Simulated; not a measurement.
# LaBi2O4I, PBE: a self-consistent calculation at fixed positions

Program: an electronic-structure code (development build), plane waves with its own PAW datasets. The cell is strained, with displaced atoms. It was generated, and needn't be a real material.

## Input

Lengths are in Å, energies in eV and positions fractional. Keys for the starting density, mixing and convergence are left out.

```yaml
crystal:
  lattice:
    - [3.957501, 0.000705, -0.0037]
    - [0.000705, 4.033877, -0.019054]
    - [-0.00893, -0.045986, 9.720538]
  atoms:
    - { symbol: La, position: [0.990598, 0.001049, 0.0002] }
    - { symbol: Bi, position: [0.482201, 0.490742, 0.730378] }
    - { symbol: Bi, position: [0.510858, 0.508053, 0.267028] }
    - { symbol: O, position: [0.507513, 0.974857, 0.846515] }
    - { symbol: O, position: [0.008045, 0.514766, 0.848159] }
    - { symbol: O, position: [0.503959, 0.015946, 0.148077] }
    - { symbol: O, position: [0.988118, 0.496221, 0.15052] }
    - { symbol: I, position: [0.00057, 0.995151, 0.488907] }
kpoints:
  mp_grid: { grid: [5, 5, 2], shift: [0.0, 0.0, 0.5] }
magnetization:
  spin_polarized: false
scf:
  occupations: { method: fermi_dirac }
  lower_state_search: "off"
hamiltonian:
  pseudopotentials: { kind: paw }
  xc: pbe
basis:
  ecutwfc: 420
```

## Result

- Free energy: -40830.7495 eV per cell, -5103.8437 eV per atom (its zero depends on the PAW datasets)
- Energy extrapolated to zero smearing: -40830.7495 eV per cell
- Valence electrons: 82
- k-points at the start of the run: 25
- Spin: not polarised

Electrons near each atom are the smooth valence density's integral over a sphere (radii in Å: La 1.40, Bi 1.40, O 0.95, I 1.40). The spheres may overlap, only waves up to 11 Å⁻¹ are summed, and the values aren't ionic charges.

| Atom | Electrons |
|---|---|
| La 1 | 8.29 |
| Bi 2 | 12.65 |
| Bi 3 | 12.65 |
| O 4 | 5.65 |
| O 5 | 5.66 |
| O 6 | 5.66 |
| O 7 | 5.67 |
| I 8 | 15.13 |

Long-wave Fourier components of the smooth valence density, as the integral over the cell of the density times exp(-iG·r), in electrons:

| h k l | d, Å | Re | Im |
|---|---|---|---|
| 0 0 1 | 9.720 | 4.31 | -1.02 |
| 0 0 2 | 4.860 | -8.16 | 1.38 |
| 0 1 0 | 4.034 | -1.41 | 0.92 |
| 1 0 0 | 3.958 | -1.33 | 0.37 |
| 0 1 -1 | 3.738 | -3.55 | 0.72 |
| 0 1 1 | 3.713 | -4.52 | -0.77 |
| 1 0 -1 | 3.668 | -6.13 | 1.54 |
| 1 0 1 | 3.663 | -2.02 | -0.14 |
| 0 0 3 | 3.240 | -18.4 | -2.70 |
| 0 1 -2 | 3.119 | 32.5 | -1.49 |
| 0 1 2 | 3.090 | 28.4 | 1.71 |
| 1 0 -2 | 3.072 | 29.8 | -1.36 |
| 1 0 2 | 3.066 | 30.1 | 2.16 |
| 1 1 0 | 2.825 | 10.4 | 1.09 |

This state isn't known to be the ground state.
